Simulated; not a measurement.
# Rh6As4Yb, a composed functional: a self-consistent calculation at fixed positions

Program: an electronic-structure code (development build), plane waves with its own PAW datasets. The cell is a slab in vacuum. It was generated, and needn't be a real material.

## Input

Lengths are in Å, energies in eV and positions fractional. Keys for the starting density, mixing and convergence are left out.

```yaml
crystal:
  lattice:
    - [7.438505, 0.0, 0.0]
    - [-3.984348, -7.420564, 0.0]
    - [0.0, 0.0, 15.797959]
  atoms:
    - { symbol: Rh, position: [0.045488, 0.55604, 0.141545] }
    - { symbol: Rh, position: [0.465769, 0.582537, 0.171254] }
    - { symbol: Rh, position: [0.13986, 0.289034, 0.088064] }
    - { symbol: As, position: [0.758188, 0.141498, 0.028457] }
    - { symbol: As, position: [0.398874, 0.172348, 0.043574] }
    - { symbol: As, position: [0.742619, 0.481963, 0.120054] }
    - { symbol: As, position: [0.361568, 0.662247, 0.029054] }
    - { symbol: Yb, position: [0.91676, 0.875022, 0.111945] }
    - { symbol: Rh, position: [0.429339, 0.209384, 0.187319] }
    - { symbol: Rh, position: [0.804676, 0.202387, 0.19119] }
    - { symbol: Rh, position: [0.419548, 0.911517, 0.114699] }
kpoints:
  mp_grid: { grid: [3, 3, 1], shift: [0.5, 0.5, 0.0] }
magnetization:
  spin_polarized: false
scf:
  occupations: { method: fermi_dirac }
  lower_state_search: "off"
hamiltonian:
  pseudopotentials: { kind: paw }
  xc: { exchange: rpw86, correlation: none }
basis:
  ecutwfc: 420
```

## Result

- Free energy: -71418.6875 eV per cell, -6492.6080 eV per atom (its zero depends on the PAW datasets)
- Energy extrapolated to zero smearing: -71418.4361 eV per cell
- Valence electrons: 186
- k-points at the start of the run: 5
- Spin: not polarised

Electrons near each atom are the smooth valence density's integral over a sphere (radii in Å: Rh 1.40, As 1.40, Yb 1.40). The spheres may overlap, only waves up to 11 Å⁻¹ are summed, and the values aren't ionic charges.

| Atom | Electrons |
|---|---|
| Rh 1 | 16.39 |
| Rh 2 | 15.95 |
| Rh 3 | 16.03 |
| As 4 | 13.83 |
| As 5 | 14.11 |
| As 6 | 14.52 |
| As 7 | 13.93 |
| Yb 8 | 21.90 |
| Rh 9 | 16.15 |
| Rh 10 | 15.95 |
| Rh 11 | 16.15 |

Long-wave Fourier components of the smooth valence density, as its integral over the cell times exp(-iG·r), in electrons:

| h k l | d, Å | Re | Im |
|---|---|---|---|
| 0 0 1 | 15.798 | 129 | -113 |
| 0 0 2 | 7.899 | 16.9 | -133 |
| 0 1 0 | 7.421 | -0.50 | -21.0 |
| 1 -1 0 | 6.744 | -12.0 | 6.00 |
| 0 1 1 | 6.716 | -9.44 | -4.86 |
| 0 1 -1 | 6.716 | 16.9 | -16.6 |
| 1 0 0 | 6.554 | -13.4 | 0.44 |
| 1 -1 1 | 6.202 | -10.8 | 12.4 |
| 1 -1 -1 | 6.202 | -5.53 | 2.26 |
| 1 0 1 | 6.053 | -2.95 | 2.35 |
| 1 0 -1 | 6.053 | -12.1 | -9.61 |
| 0 1 2 | 5.408 | 6.11 | 7.26 |
| 0 1 -2 | 5.408 | 18.1 | -0.95 |
| 0 0 3 | 5.266 | -50.9 | -70.2 |

This state isn't known to be the ground state.
